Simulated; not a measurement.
# AgNMn3, a composed functional: a self-consistent calculation at fixed positions

Program: an electronic-structure code (development build), plane waves with its own PAW datasets. The cell is strained, with displaced atoms. It was generated, and needn't be a real material.

## Input

Lengths are in Å, energies in eV and positions fractional. Keys for the starting density, mixing and convergence are left out.

```yaml
crystal:
  lattice:
    - [4.13243, 0.070164, 0.039953]
    - [0.070164, 4.19636, -0.022903]
    - [0.039953, -0.022903, 4.098368]
  atoms:
    - { symbol: Ag, position: [0.942278, 0.015786, 0.992623], spin: 0.0 }
    - { symbol: "N", position: [0.512235, 0.50619, 0.481013], spin: 0.0 }
    - { symbol: Mn, position: [0.991052, 0.460589, 0.528479], spin: 4.5 }
    - { symbol: Mn, position: [0.492685, 0.961422, 0.466814], spin: 4.5 }
    - { symbol: Mn, position: [0.533504, 0.486614, 0.994022], spin: 4.5 }
kpoints:
  mp_grid: { grid: [3, 3, 3], shift: [0, 0, 0] }
magnetization:
  spin_polarized: true
scf:
  occupations: { method: fermi_dirac }
hamiltonian:
  pseudopotentials: { kind: paw }
  xc:
    exchange: pbe
    correlation: pbe
    exx: { coeff: 0.139, omega: 0.126 }
basis:
  ecutwfc: 420
```

## Result

The hybrid ran on the mesh above. Its free energy and density were then corrected to a 4×4×5 mesh, by adding the change that a PBE run showed between the two meshes.

- Free energy: -19671.2853 eV per cell, -3934.2571 eV per atom (its zero depends on the PAW datasets)
- Valence electrons: 69
- k-points at the start of the run: 14
- Spin: collinear
- Total spin moment of the cell: about 4.1 μB

Electrons near each atom are the smooth valence density's integral over a sphere (radii in Å: Ag 1.40, N 1.02, Mn 1.40). The spheres may overlap, only waves up to 11 Å⁻¹ are summed, and the values aren't ionic charges. The spin moments are the program's own, from other spheres that don't overlap.

| Atom | Electrons | Spin moment, μB |
|---|---|---|
| Ag 1 | 18.24 | 0.03 |
| N 2 | 5.02 | -0.04 |
| Mn 3 | 14.37 | 3.52 |
| Mn 4 | 14.41 | 3.41 |
| Mn 5 | 14.48 | -3.40 |

Long-wave Fourier components of the smooth valence density, as its integral over the cell times exp(-iG·r), in electrons:

| h k l | d, Å | Re | Im |
|---|---|---|---|
| 0 1 0 | 4.194 | -0.99 | -2.43 |
| 1 0 0 | 4.130 | -1.69 | 8.38 |
| 0 0 1 | 4.098 | -0.47 | 0.32 |
| 1 1 0 | 2.994 | 6.02 | -4.49 |
| 0 1 -1 | 2.948 | 4.49 | 1.03 |
| 1 0 1 | 2.938 | 4.41 | 10.7 |
| 0 1 1 | 2.914 | 6.55 | -5.39 |
| 1 -1 0 | 2.894 | 4.12 | 6.35 |
| 1 0 -1 | 2.881 | 5.22 | 1.65 |
| 1 1 1 | 2.424 | 32.7 | 7.76 |
| 1 1 -1 | 2.410 | 32.9 | 6.28 |
| 1 -1 1 | 2.389 | 31.8 | -0.54 |
| 1 -1 -1 | 2.340 | 31.4 | -1.85 |
| 0 2 0 | 2.097 | 32.6 | 6.83 |

This state isn't known to be the ground state.
